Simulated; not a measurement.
# HgIn2S4, PBE: a self-consistent calculation at fixed positions

Program: an electronic-structure code (development build), plane waves with its own PAW datasets. The cell is a known structure type with other elements put in, at an estimated volume. It was generated, and needn't be a real material.

## Input

Lengths are in Å, energies in eV and positions fractional. Keys for the starting density, mixing and convergence are left out.

```yaml
crystal:
  lattice:
    - [0.0, 5.663062, 0.0]
    - [5.663062, 0.0, 0.0]
    - [2.831531, 2.831531, -5.261244]
  atoms:
    - { symbol: Hg, position: [0.0, 0.0, 0.0] }
    - { symbol: In, position: [0.5, 0.5, 0.0] }
    - { symbol: In, position: [0.75, 0.25, 0.5] }
    - { symbol: S, position: [0.4049, 0.4092, 0.7252] }
    - { symbol: S, position: [0.5908, 0.1301, 0.2748] }
    - { symbol: S, position: [0.8699, 0.8656, 0.7252] }
    - { symbol: S, position: [0.1344, 0.5951, 0.2748] }
kpoints:
  mp_grid: { grid: [4, 4, 4], shift: [0.0, 0.0, 0.0] }
magnetization:
  spin_polarized: false
scf:
  occupations: { method: methfessel_paxton, width: 0.031 }
  lower_state_search: "off"
hamiltonian:
  pseudopotentials: { kind: paw }
  xc: pbe
basis:
  ecutwfc: 420
```

## Result

- Free energy: -28619.5198 eV per cell, -4088.5028 eV per atom (its zero depends on the PAW datasets)
- Energy extrapolated to zero smearing: -28619.5198 eV per cell
- Valence electrons: 70
- k-points at the start of the run: 14
- Spin: not polarised

Electrons near each atom are the smooth valence density's integral over a sphere (radii in Å: Hg 1.40, In 1.40, S 1.32). The spheres may overlap, only waves up to 11 Å⁻¹ are summed, and the values aren't ionic charges.

| Atom | Electrons |
|---|---|
| Hg 1 | 18.55 |
| In 2 | 11.85 |
| In 3 | 11.85 |
| S 4 | 5.46 |
| S 5 | 5.46 |
| S 6 | 5.46 |
| S 7 | 5.46 |

Long-wave Fourier components of the smooth valence density, as the integral over the cell of the density times exp(-iG·r), in electrons:

| h k l | d, Å | Re | Im |
|---|---|---|---|
| 0 0 1 | 5.261 | 13.9 | 0.00 |
| 0 1 0 | 4.987 | 4.84 | -10.0 |
| 0 1 1 | 4.987 | 4.84 | 10.0 |
| 1 0 0 | 4.987 | 4.84 | 10.0 |
| 1 0 1 | 4.987 | 4.84 | -10.0 |
| 1 1 1 | 4.004 | 15.2 | 0.00 |
| 1 -1 0 | 4.004 | 15.2 | 0.00 |
| 1 1 0 | 3.186 | 28.9 | 11.4 |
| 1 1 2 | 3.186 | 28.9 | -11.4 |
| 1 -1 1 | 3.186 | 28.9 | 11.4 |
| 1 -1 -1 | 3.186 | 28.9 | -11.4 |
| 0 1 2 | 2.982 | 6.06 | -7.43 |
| 0 1 -1 | 2.982 | 6.06 | 7.43 |
| 1 0 2 | 2.982 | 6.06 | 7.43 |

This state isn't known to be the ground state.
